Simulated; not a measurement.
# Fe2Al4O8Ni, a composed functional: a self-consistent calculation at fixed positions

Program: an electronic-structure code (development build), plane waves with its own PAW datasets. The cell is a crystal's, with a point defect. It was generated, and needn't be a real material.

## Input

Lengths are in Å, energies in eV and positions fractional. Keys for the starting density, mixing and convergence are left out.

```yaml
crystal:
  lattice:
    - [-0.017077, 4.230926, 4.235343]
    - [4.218547, 0.002004, 4.216262]
    - [4.227287, 4.220585, -0.006736]
  atoms:
    - { symbol: Fe, position: [0.129739, 0.12925, 0.124365] }
    - { symbol: Fe, position: [0.874008, 0.869829, 0.877991] }
    - { symbol: Al, position: [0.496058, 0.504078, 0.49285] }
    - { symbol: Al, position: [0.007835, 0.496262, 0.498654] }
    - { symbol: Al, position: [0.50179, 0.49619, 0.007582] }
    - { symbol: Al, position: [0.497982, 0.997946, 0.501713] }
    - { symbol: O, position: [0.263354, 0.269355, 0.259845] }
    - { symbol: O, position: [0.29073, 0.739463, 0.736061] }
    - { symbol: O, position: [0.26631, 0.264871, 0.707415] }
    - { symbol: O, position: [0.736675, 0.290412, 0.73266] }
    - { symbol: O, position: [0.701161, 0.268948, 0.263555] }
    - { symbol: O, position: [0.733892, 0.743832, 0.733427] }
    - { symbol: O, position: [0.267136, 0.708024, 0.26024] }
    - { symbol: O, position: [0.738551, 0.736028, 0.292508] }
    - { symbol: Ni, position: [0.885328, 0.473003, 0.885041] }
kpoints:
  mp_grid: { grid: [4, 4, 4], shift: [0.0, 0.5, 0.0] }
magnetization:
  spin_polarized: false
scf:
  occupations: { method: fermi_dirac }
  lower_state_search: "off"
hamiltonian:
  pseudopotentials: { kind: paw }
  xc: { exchange: { slater: 0.45, pbe: 0.55 }, correlation: lyp }
total_charge: 1
basis:
  ecutwfc: 420
```

## Result

- Free energy: -21250.4443 eV per cell, -1416.6963 eV per atom (its zero depends on the PAW datasets)
- Energy extrapolated to zero smearing: -21250.1385 eV per cell
- Valence electrons: 109
- k-points at the start of the run: 32
- Spin: not polarised

Electrons near each atom are the smooth valence density's integral over a sphere (radii in Å: Fe 1.40, Al 1.40, O 0.95, Ni 1.38). The spheres may overlap, only waves up to 11 Å⁻¹ are summed, and the values aren't ionic charges.

| Atom | Electrons |
|---|---|
| Fe 1 | 15.76 |
| Fe 2 | 15.67 |
| Al 3 | 2.98 |
| Al 4 | 3.43 |
| Al 5 | 3.55 |
| Al 6 | 2.95 |
| O 7 | 5.72 |
| O 8 | 5.68 |
| O 9 | 5.75 |
| O 10 | 5.68 |
| O 11 | 5.76 |
| O 12 | 6.18 |
| O 13 | 5.73 |
| O 14 | 5.69 |
| Ni 15 | 20.39 |

Long-wave Fourier components of the smooth valence density, as its integral over the cell times exp(-iG·r), in electrons:

| h k l | d, Å | Re | Im |
|---|---|---|---|
| 1 0 0 | 4.901 | 22.2 | 10.1 |
| 0 0 1 | 4.885 | 23.1 | 10.2 |
| 1 1 1 | 4.874 | -10.9 | -15.7 |
| 0 1 0 | 4.871 | -5.56 | -2.59 |
| 0 1 1 | 4.231 | -10.2 | -11.2 |
| 1 1 0 | 4.229 | -10.9 | -11.5 |
| 1 0 1 | 4.225 | 1.76 | 15.2 |
| 1 0 -1 | 3.000 | 37.4 | -0.62 |
| 2 1 1 | 2.993 | -14.5 | -8.74 |
| 1 -1 0 | 2.993 | 12.1 | -7.40 |
| 1 1 2 | 2.987 | -14.4 | -9.70 |
| 0 1 -1 | 2.985 | 12.0 | 6.68 |
| 1 2 1 | 2.982 | -26.4 | 13.8 |
| 1 -1 -1 | 2.557 | 1.30 | 2.30 |

This state isn't known to be the ground state.
